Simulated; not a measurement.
# Ir2O4, PBE: a self-consistent calculation at fixed positions

Program: an electronic-structure code (development build), plane waves with its own PAW datasets. The cell is strained, with displaced atoms. It was generated, and needn't be a real material.

## Input

Lengths are in Å, energies in eV and positions fractional. Keys for the starting density, mixing and convergence are left out.

```yaml
crystal:
  lattice:
    - [4.418671, -0.038097, -0.054482]
    - [-0.038097, 4.500045, -0.058691]
    - [-0.038198, -0.041149, 3.068868]
  atoms:
    - { symbol: Ir, position: [0.990504, 0.980635, 0.006168] }
    - { symbol: Ir, position: [0.481422, 0.499595, 0.494668] }
    - { symbol: O, position: [0.305056, 0.300483, 0.0007] }
    - { symbol: O, position: [0.189576, 0.833917, 0.507155] }
    - { symbol: O, position: [0.701771, 0.716567, 0.030017] }
    - { symbol: O, position: [0.806277, 0.178637, 0.576273] }
kpoints:
  mp_grid: { grid: [4, 4, 6], shift: [0.5, 0.5, 0.5] }
magnetization:
  spin_polarized: false
scf:
  occupations: { method: fermi_dirac }
  lower_state_search: "off"
hamiltonian:
  pseudopotentials: { kind: paw }
  xc: pbe
basis:
  ecutwfc: 420
```

## Result

- Free energy: -26133.1779 eV per cell, -4355.5297 eV per atom (its zero depends on the PAW datasets)
- Energy extrapolated to zero smearing: -26133.1285 eV per cell
- Valence electrons: 58
- k-points at the start of the run: 48
- Spin: not polarised

Electrons near each atom are the smooth valence density's integral over a sphere (radii in Å: Ir 1.40, O 0.95). The spheres may overlap, only waves up to 11 Å⁻¹ are summed, and the values aren't ionic charges.

| Atom | Electrons |
|---|---|
| Ir 1 | 17.56 |
| Ir 2 | 16.55 |
| O 3 | 5.84 |
| O 4 | 5.89 |
| O 5 | 5.93 |
| O 6 | 5.84 |

Long-wave Fourier components of the smooth valence density, as its integral over the cell times exp(-iG·r), in electrons:

| h k l | d, Å | Re | Im |
|---|---|---|---|
| 0 1 0 | 4.498 | 2.03 | 1.46 |
| 1 0 0 | 4.417 | 0.44 | -0.61 |
| 1 -1 0 | 3.180 | 23.6 | 0.54 |
| 1 1 0 | 3.124 | 21.5 | 3.36 |
| 0 0 1 | 3.067 | 0.34 | 0.69 |
| 0 1 -1 | 2.566 | 8.82 | -0.15 |
| 1 0 -1 | 2.550 | 12.2 | 0.95 |
| 0 1 1 | 2.503 | 12.8 | 1.75 |
| 1 0 1 | 2.490 | 10.1 | 2.59 |
| 0 2 0 | 2.249 | 3.93 | 2.66 |
| 1 1 -1 | 2.230 | -11.7 | -0.68 |
| 2 0 0 | 2.209 | 2.90 | 2.49 |
| 1 -1 1 | 2.209 | 9.93 | -2.84 |
| 1 -1 -1 | 2.207 | 11.8 | 1.84 |

This state isn't known to be the ground state.
